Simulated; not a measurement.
# B2Tb, a composed functional +U: a self-consistent calculation at fixed positions

Program: an electronic-structure code (development build), plane waves with its own PAW datasets. The cell matches entry 1510844 of the Crystallography Open Database, at 1.012 times its volume per atom.

## Input

Lengths are in Å, energies in eV and positions fractional. Keys for the starting density, mixing and convergence are left out.

```yaml
crystal:
  lattice:
    - [3.30998619, 0.0, 0.0]
    - [-1.65499309, 2.86653259, 0.0]
    - [0.0, 0.0, 3.90494624]
  atoms:
    - { symbol: B, position: [0.3333, 0.6667, 0.5] }
    - { symbol: B, position: [0.6666, 0.3333, 0.5] }
    - { symbol: Tb, position: [0.0, 0.0, 0.0] }
kpoints:
  mp_grid: { grid: [6, 6, 5], shift: [0.0, 0.0, 0.5] }
magnetization:
  spin_polarized: false
scf:
  occupations: { method: fermi_dirac }
hamiltonian:
  pseudopotentials: { kind: paw }
  xc:
    exchange: { pbe: { weight: 1.0, kappa: 0.954, mu: 0.2369 } }
    correlation: pbesol
  hubbard:
    projectors: all-electron-ortho-atomic
    sites: [{ species: Tb, l: f, u_eff: 7.33 }]
basis:
  ecutwfc: 420
```

## Result

- Free energy: -10290.6576 eV per cell, -3430.2192 eV per atom (its zero depends on the PAW datasets)
- Energy extrapolated to zero smearing: -10290.6403 eV per cell
- Valence electrons: 25
- k-points at the start of the run: 92 (the crystal's symmetry wasn't imposed)
- Spin: not polarised

Electrons near each atom are the smooth valence density's integral over a sphere (radii in Å: B 1.15, Tb 1.40). The spheres may overlap, only waves up to 11 Å⁻¹ are summed, and the values aren't ionic charges.

| Atom | Electrons |
|---|---|
| B 1 | 2.94 |
| B 2 | 2.94 |
| Tb 3 | 16.95 |

Eigenvalues of the Hubbard occupation matrices (for one spin):

- Tb 3 4f: 0.01 0.01 0.01 1.00 1.00 1.00 1.00

Long-wave Fourier components of the smooth valence density, as its integral over the cell times exp(-iG·r), in electrons:

| h k l | d, Å | Re | Im |
|---|---|---|---|
| 0 0 1 | 3.905 | 9.85 | 0.00 |
| 0 1 0 | 2.866 | 9.75 | 0.00 |
| 1 0 0 | 2.866 | 9.74 | 0.00 |
| 1 -1 0 | 2.866 | 9.74 | 0.00 |
| 0 1 1 | 2.311 | 9.85 | 0.00 |
| 0 1 -1 | 2.311 | 9.85 | 0.00 |
| 1 0 1 | 2.311 | 9.85 | 0.00 |
| 1 0 -1 | 2.311 | 9.85 | 0.00 |
| 1 -1 1 | 2.311 | 9.85 | 0.00 |
| 1 -1 -1 | 2.311 | 9.85 | 0.00 |
| 0 0 2 | 1.952 | 8.09 | 0.00 |
| 1 1 0 | 1.655 | 5.80 | 0.00 |
| 1 -2 0 | 1.655 | 5.80 | 0.00 |
| 2 -1 0 | 1.655 | 5.80 | 0.00 |

This state isn't known to be the ground state.
